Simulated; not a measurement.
# Cs4Se4Mn2, a composed functional: a self-consistent calculation at fixed positions

Program: an electronic-structure code (development build), plane waves with its own PAW datasets. The cell is a known structure type with other elements put in, then strained and with its atoms displaced. It was generated, and needn't be a real material.

## Input

Lengths are in Å, energies in eV and positions fractional. Keys for the starting density, mixing and convergence are left out.

```yaml
crystal:
  lattice:
    - [0.010907, -0.027682, 6.740951]
    - [7.551945, -0.004803, 0.012197]
    - [3.76604, 7.01636, -3.393244]
  atoms:
    - { symbol: Cs, position: [0.147539, 0.182531, 0.292769] }
    - { symbol: Cs, position: [0.87232, 0.814473, 0.704387] }
    - { symbol: Cs, position: [0.352256, 0.500949, 0.697323] }
    - { symbol: Cs, position: [0.64901, 0.510279, 0.287375] }
    - { symbol: Se, position: [0.892818, 0.302013, 0.796665] }
    - { symbol: Se, position: [0.109958, 0.682168, 0.212164] }
    - { symbol: Se, position: [0.58935, 0.105731, 0.185892] }
    - { symbol: Se, position: [0.39559, 0.925632, 0.784944] }
    - { symbol: Mn, position: [0.250271, 0.000854, 0.000577] }
    - { symbol: Mn, position: [0.756232, 0.006657, 0.008639] }
kpoints:
  mp_grid: { grid: [3, 3, 3], shift: [0.0, 0.0, 0.0] }
magnetization:
  spin_polarized: false
scf:
  occupations: { method: fermi_dirac }
  lower_state_search: "off"
hamiltonian:
  pseudopotentials: { kind: paw }
  xc: { exchange: { rpbe: 0.64, b88: 0.36 }, correlation: pbe }
basis:
  ecutwfc: 420
```

## Result

- Free energy: -52461.4250 eV per cell, -5246.1425 eV per atom (its zero depends on the PAW datasets)
- Energy extrapolated to zero smearing: -52461.1446 eV per cell
- Valence electrons: 130
- k-points at the start of the run: 14
- Spin: not polarised

Electrons near each atom are the smooth valence density's integral over a sphere (radii in Å: Cs 1.40, Se 1.40, Mn 1.40). The spheres may overlap, only waves up to 11 Å⁻¹ are summed, and the values aren't ionic charges.

| Atom | Electrons |
|---|---|
| Cs 1 | 6.72 |
| Cs 2 | 6.72 |
| Cs 3 | 6.72 |
| Cs 4 | 6.72 |
| Se 5 | 14.98 |
| Se 6 | 14.95 |
| Se 7 | 15.02 |
| Se 8 | 14.97 |
| Mn 9 | 14.03 |
| Mn 10 | 14.04 |

Long-wave Fourier components of the smooth valence density, as its integral over the cell times exp(-iG·r), in electrons:

| h k l | d, Å | Re | Im |
|---|---|---|---|
| 0 0 1 | 7.005 | 36.8 | -0.40 |
| 0 1 0 | 6.651 | 33.2 | -3.10 |
| 0 1 1 | 6.644 | 34.2 | -1.03 |
| 1 0 -1 | 6.094 | -0.33 | 1.41 |
| 1 0 0 | 6.055 | -0.05 | -1.88 |
| 1 1 0 | 5.037 | 0.21 | 0.85 |
| 1 -1 -1 | 5.021 | -2.98 | -0.35 |
| 1 1 -1 | 4.103 | -31.5 | 1.03 |
| 1 -1 -2 | 4.091 | 29.6 | 0.26 |
| 1 1 1 | 4.076 | 30.7 | 1.24 |
| 1 -1 0 | 4.071 | -32.9 | -2.89 |
| 0 1 -1 | 3.974 | 27.1 | -5.73 |
| 0 1 2 | 3.970 | 27.2 | -3.75 |
| 1 0 -2 | 3.853 | -1.43 | -1.70 |

This state isn't known to be the ground state.
